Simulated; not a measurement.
# Mg4Pd4Eu3Yb, a composed functional: a self-consistent calculation at fixed positions

Program: an electronic-structure code (development build), plane waves with its own PAW datasets. The cell is a crystal's, with a point defect. It was generated, and needn't be a real material.

## Input

Lengths are in Å, energies in eV and positions fractional. Keys for the starting density, mixing and convergence are left out.

```yaml
crystal:
  lattice:
    - [7.299269, -0.28763, -0.104375]
    - [-0.167984, 4.638266, -0.037768]
    - [-0.11994, -0.074313, 8.263172]
  atoms:
    - { symbol: Mg, position: [0.123523, 0.252293, 0.087566] }
    - { symbol: Mg, position: [0.360863, 0.740379, 0.580392] }
    - { symbol: Mg, position: [0.644395, 0.285688, 0.441383] }
    - { symbol: Mg, position: [0.862993, 0.759095, 0.934511] }
    - { symbol: Pd, position: [0.279704, 0.253363, 0.408446] }
    - { symbol: Pd, position: [0.240782, 0.77275, 0.877786] }
    - { symbol: Pd, position: [0.766472, 0.244053, 0.104241] }
    - { symbol: Pd, position: [0.697074, 0.771193, 0.621199] }
    - { symbol: Eu, position: [0.020246, 0.223165, 0.698958] }
    - { symbol: Eu, position: [0.494461, 0.771699, 0.172557] }
    - { symbol: Eu, position: [0.532908, 0.244531, 0.807859] }
    - { symbol: Yb, position: [0.953491, 0.764917, 0.333707] }
kpoints:
  mp_grid: { grid: [3, 4, 2], shift: [0.5, 0.0, 0.5] }
magnetization:
  spin_polarized: false
scf:
  occupations: { method: fermi_dirac, width: 0.0181 }
  lower_state_search: "off"
hamiltonian:
  pseudopotentials: { kind: paw }
  xc: { exchange: b88, correlation: vwn5 }
basis:
  ecutwfc: 420
```

## Result

- Free energy: -76430.4299 eV per cell, -6369.2025 eV per atom (its zero depends on the PAW datasets)
- Energy extrapolated to zero smearing: -76430.4077 eV per cell
- Valence electrons: 187
- k-points at the start of the run: 12
- Spin: not polarised

Electrons near each atom are the smooth valence density's integral over a sphere (radii in Å: Mg 1.40, Pd 1.40, Eu 1.40, Yb 1.40). The spheres may overlap, only waves up to 11 Å⁻¹ are summed, and the values aren't ionic charges.

| Atom | Electrons |
|---|---|
| Mg 1 | 8.97 |
| Mg 2 | 9.17 |
| Mg 3 | 9.07 |
| Mg 4 | 9.04 |
| Pd 5 | 17.31 |
| Pd 6 | 17.35 |
| Pd 7 | 17.38 |
| Pd 8 | 17.42 |
| Eu 9 | 14.77 |
| Eu 10 | 14.77 |
| Eu 11 | 14.82 |
| Yb 12 | 22.04 |

Long-wave Fourier components of the smooth valence density, as its integral over the cell times exp(-iG·r), in electrons:

| h k l | d, Å | Re | Im |
|---|---|---|---|
| 0 0 1 | 8.260 | -4.69 | -0.05 |
| 1 0 0 | 7.282 | 1.44 | 7.10 |
| 1 0 -1 | 5.545 | -2.49 | 10.8 |
| 1 0 1 | 5.383 | 8.45 | -6.86 |
| 0 1 0 | 4.627 | 8.62 | 6.91 |
| 0 0 2 | 4.130 | -5.06 | 3.98 |
| 0 1 -1 | 4.070 | 3.06 | -5.62 |
| 1 -1 0 | 4.047 | 5.51 | -2.56 |
| 0 1 1 | 4.005 | 2.04 | -0.58 |
| 1 1 0 | 3.778 | 0.31 | 3.17 |
| 2 0 0 | 3.641 | -6.21 | 1.33 |
| 1 0 -2 | 3.639 | -29.5 | -13.7 |
| 1 -1 -1 | 3.634 | -19.3 | 9.79 |
| 1 -1 1 | 3.634 | -33.4 | -0.07 |

This state isn't known to be the ground state.
